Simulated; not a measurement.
# Br2O5, a composed functional: a self-consistent calculation at fixed positions

Program: an electronic-structure code (development build), plane waves with its own PAW datasets. The cell is a known structure type with other elements put in, then strained and with its atoms displaced. It was generated, and needn't be a real material.

## Input

Lengths are in Å, energies in eV and positions fractional. Keys for the starting density, mixing and convergence are left out.

```yaml
crystal:
  lattice:
    - [-0.028368, 3.967188, -0.011911]
    - [4.261024, -0.028368, -0.055096]
    - [2.203617, 1.98828, -6.530529]
  atoms:
    - { symbol: Br, position: [0.320907, 0.346915, 0.307796] }
    - { symbol: Br, position: [0.627948, 0.652048, 0.684426] }
    - { symbol: O, position: [0.002327, 0.933057, 0.030208] }
    - { symbol: O, position: [0.166734, 0.130079, 0.735933] }
    - { symbol: O, position: [0.873567, 0.82249, 0.293458] }
    - { symbol: O, position: [0.567375, 0.962917, 0.013348] }
    - { symbol: O, position: [0.969468, 0.530648, 0.020845] }
kpoints:
  mp_grid: { grid: [5, 5, 3], shift: [0.0, 0.0, 0.0] }
magnetization:
  spin_polarized: false
scf:
  occupations: { method: fermi_dirac }
  lower_state_search: "off"
hamiltonian:
  pseudopotentials: { kind: paw }
  xc: { exchange: r2scan, correlation: pbesol }
basis:
  ecutwfc: 500
```

## Result

- Free energy: -8420.2025 eV per cell, -1202.8861 eV per atom (its zero depends on the PAW datasets)
- Energy extrapolated to zero smearing: -8420.0427 eV per cell
- Valence electrons: 44
- k-points at the start of the run: 38
- Spin: not polarised

Electrons near each atom are the smooth valence density's integral over a sphere (radii in Å: Br 1.40, O 0.95). The spheres may overlap, only waves up to 11 Å⁻¹ are summed, and the values aren't ionic charges.

| Atom | Electrons |
|---|---|
| Br 1 | 5.58 |
| Br 2 | 5.61 |
| O 3 | 5.24 |
| O 4 | 5.17 |
| O 5 | 5.25 |
| O 6 | 5.21 |
| O 7 | 5.22 |

Long-wave Fourier components of the smooth valence density, as its integral over the cell times exp(-iG·r), in electrons:

| h k l | d, Å | Re | Im |
|---|---|---|---|
| 0 0 1 | 6.495 | 10.2 | -2.11 |
| 0 1 1 | 4.080 | 7.42 | 3.65 |
| 0 1 0 | 4.016 | 5.18 | 4.86 |
| 1 0 1 | 3.800 | 7.36 | -0.46 |
| 1 0 0 | 3.787 | 6.43 | 1.42 |
| 0 0 2 | 3.248 | -0.14 | -2.10 |
| 0 1 2 | 3.078 | 2.86 | 2.88 |
| 0 1 -1 | 2.997 | 0.76 | 1.92 |
| 1 0 2 | 2.934 | 2.44 | 3.75 |
| 1 -1 0 | 2.923 | 9.46 | -2.16 |
| 1 0 -1 | 2.916 | 1.32 | 4.33 |
| 1 1 1 | 2.883 | 8.79 | 2.86 |
| 1 -1 -1 | 2.679 | -5.73 | -0.74 |
| 1 1 2 | 2.657 | -5.75 | 2.22 |

This state isn't known to be the ground state.
